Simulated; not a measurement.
# B2Sn5Rh6, a composed functional: a self-consistent calculation at fixed positions

Program: an electronic-structure code (development build), plane waves with its own PAW datasets. The cell is strained, with displaced atoms. It was generated, and needn't be a real material.

## Input

Lengths are in Å, energies in eV and positions fractional. Keys for the starting density, mixing and convergence are left out.

```yaml
crystal:
  lattice:
    - [3.126957, 5.582009, -0.070348]
    - [-3.172933, 5.608553, -0.011006]
    - [-0.050508, -0.039977, 5.546175]
  atoms:
    - { symbol: B, position: [0.037857, 0.997182, 0.550721] }
    - { symbol: Sn, position: [0.032631, 0.597594, 0.021113] }
    - { symbol: Sn, position: [0.594108, 0.3837, 0.984679] }
    - { symbol: Sn, position: [0.381507, 0.005839, 0.972326] }
    - { symbol: B, position: [0.019607, 0.001839, 0.015608] }
    - { symbol: Sn, position: [0.323263, 0.376096, 0.477479] }
    - { symbol: Sn, position: [0.696081, 0.625835, 0.482285] }
    - { symbol: Rh, position: [0.269648, 0.713325, 0.232173] }
    - { symbol: Rh, position: [0.756455, 0.03746, 0.739589] }
    - { symbol: Rh, position: [0.009827, 0.27974, 0.219994] }
    - { symbol: Rh, position: [0.219105, 0.777429, 0.767782] }
    - { symbol: Rh, position: [0.762841, 0.999562, 0.258858] }
    - { symbol: Rh, position: [0.015057, 0.241227, 0.774695] }
kpoints:
  mp_grid: { grid: [4, 3, 3], shift: [0.0, 0.0, 0.0] }
magnetization:
  spin_polarized: false
scf:
  occupations: { method: gaussian, width: 0.1044 }
  lower_state_search: "off"
hamiltonian:
  pseudopotentials: { kind: paw }
  xc: { exchange: slater, correlation: lda }
basis:
  ecutwfc: 420
```

## Result

- Free energy: -67368.4916 eV per cell, -5182.1917 eV per atom (its zero depends on the PAW datasets)
- Energy extrapolated to zero smearing: -67368.4830 eV per cell
- Valence electrons: 178
- k-points at the start of the run: 19
- Spin: not polarised

Electrons near each atom are the smooth valence density's integral over a sphere (radii in Å: B 1.15, Sn 1.40, Rh 1.40). The spheres may overlap, only waves up to 11 Å⁻¹ are summed, and the values aren't ionic charges.

| Atom | Electrons |
|---|---|
| B 1 | 3.82 |
| Sn 2 | 12.93 |
| Sn 3 | 12.81 |
| Sn 4 | 12.83 |
| B 5 | 3.78 |
| Sn 6 | 12.45 |
| Sn 7 | 12.31 |
| Rh 8 | 17.02 |
| Rh 9 | 16.89 |
| Rh 10 | 16.89 |
| Rh 11 | 17.43 |
| Rh 12 | 16.54 |
| Rh 13 | 17.24 |

Long-wave Fourier components of the smooth valence density, as its integral over the cell times exp(-iG·r), in electrons:

| h k l | d, Å | Re | Im |
|---|---|---|---|
| 1 1 0 | 5.595 | 21.0 | 4.07 |
| 0 0 1 | 5.545 | 18.1 | -0.78 |
| 0 1 0 | 5.509 | 8.05 | -5.11 |
| 1 0 0 | 5.469 | 20.9 | -5.98 |
| 1 1 -1 | 3.967 | 0.65 | -10.9 |
| 1 0 -1 | 3.940 | 5.95 | -9.77 |
| 0 1 1 | 3.926 | 10.8 | 9.34 |
| 1 1 1 | 3.910 | 9.41 | 3.25 |
| 0 1 -1 | 3.890 | 1.93 | -14.9 |
| 1 0 1 | 3.849 | 6.89 | -6.43 |
| 1 2 0 | 3.221 | -9.64 | 25.5 |
| 2 1 0 | 3.197 | -16.0 | -22.6 |
| 1 -1 0 | 3.150 | -15.1 | 25.0 |
| 2 2 0 | 2.797 | -18.0 | 17.9 |

This state isn't known to be the ground state.
